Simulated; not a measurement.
# Mn2Se4Ca4, r2SCAN with spin-orbit coupling: a self-consistent calculation at fixed positions

Program: an electronic-structure code (development build), plane waves with its own PAW datasets. The cell is a known structure type with other elements put in, then strained and with its atoms displaced. It was generated, and needn't be a real material.

## Input

Lengths are in Å, energies in eV and positions fractional. Keys for the starting density, mixing and convergence are left out.

```yaml
crystal:
  lattice:
    - [0.033781, 0.156375, 5.973603]
    - [7.000211, 0.035143, 0.037897]
    - [3.515245, 6.387597, -2.80796]
  atoms:
    - { symbol: Mn, position: [0.238308, 0.999988, 0.988838] }
    - { symbol: Mn, position: [0.749826, 0.012926, 0.99327] }
    - { symbol: Se, position: [0.888394, 0.294112, 0.809137] }
    - { symbol: Se, position: [0.061752, 0.728585, 0.197561] }
    - { symbol: Se, position: [0.598105, 0.097496, 0.188436] }
    - { symbol: Se, position: [0.400626, 0.915432, 0.785589] }
    - { symbol: Ca, position: [0.153122, 0.192669, 0.297413] }
    - { symbol: Ca, position: [0.858206, 0.805791, 0.695345] }
    - { symbol: Ca, position: [0.375942, 0.480877, 0.71649] }
    - { symbol: Ca, position: [0.669336, 0.503686, 0.291732] }
kpoints:
  mp_grid: { grid: [3, 3, 3], shift: [0.0, 0.0, 0.5] }
magnetization:
  noncollinear: true
  spin_orbit: true
scf:
  occupations: { method: fermi_dirac }
hamiltonian:
  pseudopotentials: { kind: paw_fr }
  xc: r2scan
basis:
  ecutwfc: 500
```

## Result

- Free energy: -36995.6282 eV per cell, -3699.5628 eV per atom (its zero depends on the PAW datasets)
- Energy extrapolated to zero smearing: -36995.4346 eV per cell
- Valence electrons: 134
- k-points at the start of the run: 14
- Spin: spinor wavefunctions, with every site's spin moment under 0.01 μB

Electrons near each atom are the smooth valence density's integral over a sphere (radii in Å: Mn 1.40, Se 1.40, Ca 1.40). The spheres may overlap, only waves up to 11 Å⁻¹ are summed, and the values aren't ionic charges.

| Atom | Electrons |
|---|---|
| Mn 1 | 14.61 |
| Mn 2 | 15.04 |
| Se 3 | 15.25 |
| Se 4 | 15.21 |
| Se 5 | 15.18 |
| Se 6 | 15.12 |
| Ca 7 | 8.32 |
| Ca 8 | 8.31 |
| Ca 9 | 8.33 |
| Ca 10 | 8.32 |

Long-wave Fourier components of the smooth valence density, as its integral over the cell times exp(-iG·r), in electrons:

| h k l | d, Å | Re | Im |
|---|---|---|---|
| 0 0 1 | 6.442 | 37.1 | 2.03 |
| 0 1 1 | 6.175 | 32.6 | -2.50 |
| 0 1 0 | 6.126 | 34.9 | -2.45 |
| 1 0 0 | 5.523 | 1.90 | 4.77 |
| 1 0 -1 | 5.313 | -1.19 | 6.27 |
| 1 1 0 | 4.565 | 0.96 | 0.58 |
| 1 -1 -1 | 4.517 | 1.97 | 2.39 |
| 1 1 1 | 3.807 | 25.8 | 4.22 |
| 1 -1 0 | 3.756 | -20.3 | -7.12 |
| 0 1 2 | 3.676 | 32.5 | -3.37 |
| 1 1 -1 | 3.648 | -20.3 | -0.49 |
| 0 1 -1 | 3.645 | 29.5 | -3.35 |
| 1 -1 -2 | 3.644 | 22.4 | 6.55 |
| 1 0 1 | 3.573 | 3.42 | -1.67 |

A later search on this cell and these settings reached a state 296 meV per atom lower, so the state above isn't the ground state.
